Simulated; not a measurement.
# Cl6Cs2Zr, PBE: a self-consistent calculation at fixed positions

Program: an electronic-structure code (development build), plane waves with its own PAW datasets. The cell is a crystal's, with a point defect. It was generated, and needn't be a real material.

## Input

Lengths are in Å, energies in eV and positions fractional. Keys for the starting density, mixing and convergence are left out.

```yaml
crystal:
  lattice:
    - [0.071446, 5.642929, 5.310189]
    - [5.196968, 0.172412, 5.209223]
    - [5.098133, 5.443128, 0.271248]
  atoms:
    - { symbol: Cl, position: [0.981184, 0.005229, 0.015616] }
    - { symbol: Cs, position: [0.248463, 0.306026, 0.218731] }
    - { symbol: Cs, position: [0.781412, 0.775002, 0.698837] }
    - { symbol: Cl, position: [0.783643, 0.218569, 0.214676] }
    - { symbol: Cl, position: [0.187992, 0.779252, 0.268186] }
    - { symbol: Cl, position: [0.214259, 0.746437, 0.783384] }
    - { symbol: Cl, position: [0.781781, 0.202438, 0.737532] }
    - { symbol: Cl, position: [0.237218, 0.239863, 0.738319] }
    - { symbol: Zr, position: [0.790597, 0.759524, 0.201535] }
kpoints:
  mp_grid: { grid: [3, 3, 3], shift: [0.5, 0.0, 0.0] }
magnetization:
  spin_polarized: false
scf:
  occupations: { method: fermi_dirac }
  lower_state_search: "off"
hamiltonian:
  pseudopotentials: { kind: paw }
  xc: pbe
basis:
  ecutwfc: 420
```

## Result

- Free energy: -22005.3394 eV per cell, -2445.0377 eV per atom (its zero depends on the PAW datasets)
- Energy extrapolated to zero smearing: -22005.2118 eV per cell
- Valence electrons: 72
- k-points at the start of the run: 14
- Spin: not polarised

Electrons near each atom are the smooth valence density's integral over a sphere (radii in Å: Cl 1.28, Cs 1.40, Zr 1.40). The spheres may overlap, only waves up to 11 Å⁻¹ are summed, and the values aren't ionic charges.

| Atom | Electrons |
|---|---|
| Cl 1 | 6.43 |
| Cs 2 | 6.69 |
| Cs 3 | 6.70 |
| Cl 4 | 6.22 |
| Cl 5 | 6.21 |
| Cl 6 | 6.14 |
| Cl 7 | 6.17 |
| Cl 8 | 6.19 |
| Zr 9 | 9.96 |

Long-wave Fourier components of the smooth valence density, as the integral over the cell of the density times exp(-iG·r), in electrons:

| h k l | d, Å | Re | Im |
|---|---|---|---|
| 1 1 1 | 6.228 | 8.50 | 3.44 |
| 1 0 0 | 6.106 | 16.2 | 3.86 |
| 0 1 0 | 5.969 | 9.35 | 3.77 |
| 0 0 1 | 5.812 | 8.66 | -3.47 |
| 1 0 1 | 5.446 | 8.31 | -1.31 |
| 1 1 0 | 5.113 | 2.49 | 9.76 |
| 0 1 1 | 5.110 | 8.06 | 1.46 |
| 2 1 1 | 3.866 | 1.71 | -1.17 |
| 1 -1 0 | 3.739 | 7.91 | 1.18 |
| 1 1 2 | 3.713 | 6.54 | 2.30 |
| 1 2 1 | 3.676 | 0.73 | -3.87 |
| 0 1 -1 | 3.603 | 0.01 | -0.64 |
| 1 0 -1 | 3.555 | 1.35 | 3.04 |
| 2 1 2 | 3.316 | 4.42 | 2.81 |

This state isn't known to be the ground state.
